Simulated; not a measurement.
# I6Cs2Te, PBE: a self-consistent calculation at fixed positions

Program: an electronic-structure code (development build), plane waves with its own PAW datasets. The cell is strained, with displaced atoms. It was generated, and needn't be a real material.

## Input

Lengths are in Å, energies in eV and positions fractional. Keys for the starting density, mixing and convergence are left out.

```yaml
crystal:
  lattice:
    - [-0.110757, 6.086469, 6.075528]
    - [5.908456, 0.290141, 5.67463]
    - [5.952677, 5.729793, 0.245919]
  atoms:
    - { symbol: I, position: [0.754715, 0.264119, 0.242379] }
    - { symbol: I, position: [0.259428, 0.750838, 0.252923] }
    - { symbol: I, position: [0.262009, 0.713048, 0.760613] }
    - { symbol: I, position: [0.77208, 0.237369, 0.739434] }
    - { symbol: I, position: [0.219656, 0.284066, 0.747085] }
    - { symbol: I, position: [0.731692, 0.76159, 0.239182] }
    - { symbol: Cs, position: [0.281437, 0.212082, 0.250629] }
    - { symbol: Cs, position: [0.748884, 0.727231, 0.768008] }
    - { symbol: Te, position: [0.980477, 0.99327, 0.021052] }
kpoints:
  mp_grid: { grid: [3, 3, 3], shift: [0.0, 0.0, 0.5] }
magnetization:
  spin_polarized: false
scf:
  occupations: { method: fermi_dirac }
  lower_state_search: "off"
hamiltonian:
  pseudopotentials: { kind: paw }
  xc: pbe
basis:
  ecutwfc: 420
```

## Result

- Free energy: -63405.7019 eV per cell, -7045.0780 eV per atom (its zero depends on the PAW datasets)
- Energy extrapolated to zero smearing: -63405.6992 eV per cell
- Valence electrons: 136
- k-points at the start of the run: 14
- Spin: not polarised

Electrons near each atom are the smooth valence density's integral over a sphere (radii in Å: I 1.40, Cs 1.40, Te 1.40). The spheres may overlap, only waves up to 11 Å⁻¹ are summed, and the values aren't ionic charges.

| Atom | Electrons |
|---|---|
| I 1 | 15.07 |
| I 2 | 15.08 |
| I 3 | 15.05 |
| I 4 | 15.10 |
| I 5 | 15.07 |
| I 6 | 15.11 |
| Cs 7 | 6.68 |
| Cs 8 | 6.68 |
| Te 9 | 13.85 |

Long-wave Fourier components of the smooth valence density, as the integral over the cell of the density times exp(-iG·r), in electrons:

| h k l | d, Å | Re | Im |
|---|---|---|---|
| 1 0 0 | 7.070 | 14.2 | 1.77 |
| 1 1 1 | 6.898 | 8.48 | 0.36 |
| 0 0 1 | 6.499 | 15.7 | -1.76 |
| 0 1 0 | 6.434 | 8.81 | 0.72 |
| 0 1 1 | 5.984 | 29.6 | -5.90 |
| 1 0 1 | 5.736 | 29.0 | 7.86 |
| 1 1 0 | 5.724 | 29.1 | -0.56 |
| 2 1 1 | 4.299 | -3.66 | -1.61 |
| 1 0 -1 | 4.190 | -4.75 | -2.24 |
| 1 -1 0 | 4.160 | -5.12 | 12.1 |
| 1 1 2 | 4.122 | -4.47 | 1.39 |
| 1 2 1 | 4.085 | -3.66 | 3.25 |
| 0 1 -1 | 3.842 | -5.13 | 10.2 |
| 1 -1 -1 | 3.655 | 21.0 | 1.86 |

This state isn't known to be the ground state.
